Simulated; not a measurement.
# F6SiSr2, a composed functional: a self-consistent calculation at fixed positions

Program: an electronic-structure code (development build), plane waves with its own PAW datasets. The cell is a slab in vacuum. It was generated, and needn't be a real material.

## Input

Lengths are in Å, energies in eV and positions fractional. Keys for the starting density, mixing and convergence are left out.

```yaml
crystal:
  lattice:
    - [5.6878, 0.0, 0.0]
    - [0.053173, -8.05431, 0.0]
    - [0.0, 0.0, 15.619586]
  atoms:
    - { symbol: F, position: [0.908505, 0.305325, 0.026391] }
    - { symbol: F, position: [0.555967, 0.610439, 0.156045] }
    - { symbol: F, position: [0.867365, 0.908659, 0.042875] }
    - { symbol: F, position: [0.679359, 0.108838, 0.123056] }
    - { symbol: F, position: [0.086088, 0.085884, 0.11902] }
    - { symbol: F, position: [0.168946, 0.616529, 0.136788] }
    - { symbol: Si, position: [0.92535, 0.07008, 0.044968] }
    - { symbol: Sr, position: [0.372065, 0.350881, 0.053128] }
    - { symbol: Sr, position: [0.360668, 0.859689, 0.023956] }
kpoints:
  mp_grid: { grid: [3, 3, 1], shift: [0.5, 0.0, 0.0] }
magnetization:
  spin_polarized: false
scf:
  occupations: { method: fermi_dirac }
  lower_state_search: "off"
hamiltonian:
  pseudopotentials: { kind: paw }
  xc: { exchange: slater, correlation: lda }
basis:
  ecutwfc: 420
```

## Result

- Free energy: -12260.3918 eV per cell, -1362.2658 eV per atom (its zero depends on the PAW datasets)
- Energy extrapolated to zero smearing: -12260.3409 eV per cell
- Valence electrons: 66
- k-points at the start of the run: 5
- Spin: not polarised

Electrons near each atom are the smooth valence density's integral over a sphere (radii in Å: F 0.96, Si 1.40, Sr 1.40). The spheres may overlap, only waves up to 11 Å⁻¹ are summed, and the values aren't ionic charges.

| Atom | Electrons |
|---|---|
| F 1 | 6.66 |
| F 2 | 6.54 |
| F 3 | 6.98 |
| F 4 | 6.68 |
| F 5 | 6.88 |
| F 6 | 6.55 |
| Si 7 | 8.79 |
| Sr 8 | 7.87 |
| Sr 9 | 7.90 |

Long-wave Fourier components of the smooth valence density, as its integral over the cell times exp(-iG·r), in electrons:

| h k l | d, Å | Re | Im |
|---|---|---|---|
| 0 0 1 | 15.620 | 53.9 | -29.7 |
| 0 1 0 | 8.054 | 7.23 | -3.17 |
| 0 0 2 | 7.810 | 26.4 | -42.0 |
| 0 1 1 | 7.159 | 8.56 | -4.41 |
| 0 1 -1 | 7.159 | 7.70 | -4.16 |
| 1 0 0 | 5.688 | 2.47 | -2.22 |
| 0 1 2 | 5.607 | 7.44 | -8.57 |
| 0 1 -2 | 5.607 | 10.7 | -3.21 |
| 1 0 1 | 5.344 | 2.57 | -1.16 |
| 1 0 -1 | 5.344 | 4.41 | -2.51 |
| 0 0 3 | 5.207 | 1.57 | -33.4 |
| 1 1 0 | 4.660 | 13.9 | 1.16 |
| 1 -1 0 | 4.632 | 2.84 | 13.2 |
| 1 0 2 | 4.598 | 3.63 | -1.56 |

This state isn't known to be the ground state.
